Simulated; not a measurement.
# B2Be4O6F2, PBE: a self-consistent calculation at fixed positions

Program: an electronic-structure code (development build), plane waves with its own PAW datasets. The cell is disordered. It was generated, and needn't be a real material.

## Input

Lengths are in Å, energies in eV and positions fractional. Keys for the starting density, mixing and convergence are left out.

```yaml
crystal:
  lattice:
    - [4.914231, -0.281905, -0.245004]
    - [-0.056799, 5.301748, 0.948802]
    - [-0.099332, -0.610116, 5.435477]
  atoms:
    - { symbol: B, position: [0.418109, 0.730135, 0.892145] }
    - { symbol: B, position: [0.636699, 0.945293, 0.205279] }
    - { symbol: Be, position: [0.62925, 0.392254, 0.183418] }
    - { symbol: Be, position: [0.953572, 0.16348, 0.480752] }
    - { symbol: Be, position: [0.561585, 0.362087, 0.729688] }
    - { symbol: Be, position: [0.054185, 0.745465, 0.162194] }
    - { symbol: O, position: [0.166836, 0.806552, 0.560622] }
    - { symbol: O, position: [0.222213, 0.078386, 0.837669] }
    - { symbol: O, position: [0.545189, 0.978365, 0.583622] }
    - { symbol: O, position: [0.120495, 0.461221, 0.732534] }
    - { symbol: O, position: [0.862782, 0.840947, 0.786811] }
    - { symbol: O, position: [0.789348, 0.645273, 0.481965] }
    - { symbol: F, position: [0.86995, 0.157446, 0.947198] }
    - { symbol: F, position: [0.234282, 0.143379, 0.187465] }
kpoints:
  mp_grid: { grid: [4, 4, 4], shift: [0.0, 0.0, 0.5] }
magnetization:
  spin_polarized: false
scf:
  occupations: { method: fermi_dirac }
  lower_state_search: "off"
hamiltonian:
  pseudopotentials: { kind: paw }
  xc: pbe
basis:
  ecutwfc: 420
```

## Result

- Free energy: -5671.6043 eV per cell, -405.1146 eV per atom (its zero depends on the PAW datasets)
- Energy extrapolated to zero smearing: -5671.4661 eV per cell
- Valence electrons: 64
- k-points at the start of the run: 32
- Spin: not polarised

Electrons near each atom are the smooth valence density's integral over a sphere (radii in Å: B 1.15, Be 1.31, O 0.95, F 0.96). The spheres may overlap, only waves up to 11 Å⁻¹ are summed, and the values aren't ionic charges.

| Atom | Electrons |
|---|---|
| B 1 | 2.09 |
| B 2 | 2.10 |
| Be 3 | 1.27 |
| Be 4 | 1.25 |
| Be 5 | 1.26 |
| Be 6 | 1.20 |
| O 7 | 5.31 |
| O 8 | 5.32 |
| O 9 | 5.34 |
| O 10 | 5.32 |
| O 11 | 5.29 |
| O 12 | 5.35 |
| F 13 | 6.61 |
| F 14 | 6.61 |

Long-wave Fourier components of the smooth valence density, as the integral over the cell of the density times exp(-iG·r), in electrons:

| h k l | d, Å | Re | Im |
|---|---|---|---|
| 0 0 1 | 5.450 | -0.90 | 13.8 |
| 0 1 0 | 5.361 | 14.6 | 1.77 |
| 1 0 0 | 4.907 | 9.15 | -2.77 |
| 0 1 1 | 3.944 | -0.19 | -12.3 |
| 1 -1 0 | 3.756 | 3.30 | -1.69 |
| 1 0 -1 | 3.753 | 3.40 | -7.73 |
| 0 1 -1 | 3.710 | 9.65 | -13.8 |
| 1 0 1 | 3.548 | 3.69 | 3.97 |
| 1 1 0 | 3.496 | -8.53 | -3.27 |
| 1 -1 -1 | 3.225 | 10.8 | 10.7 |
| 1 -1 1 | 2.976 | 1.51 | 3.56 |
| 1 1 -1 | 2.943 | 12.3 | -3.71 |
| 1 1 1 | 2.942 | 1.25 | -3.17 |
| 0 0 2 | 2.725 | -0.79 | -1.15 |

This state isn't known to be the ground state.
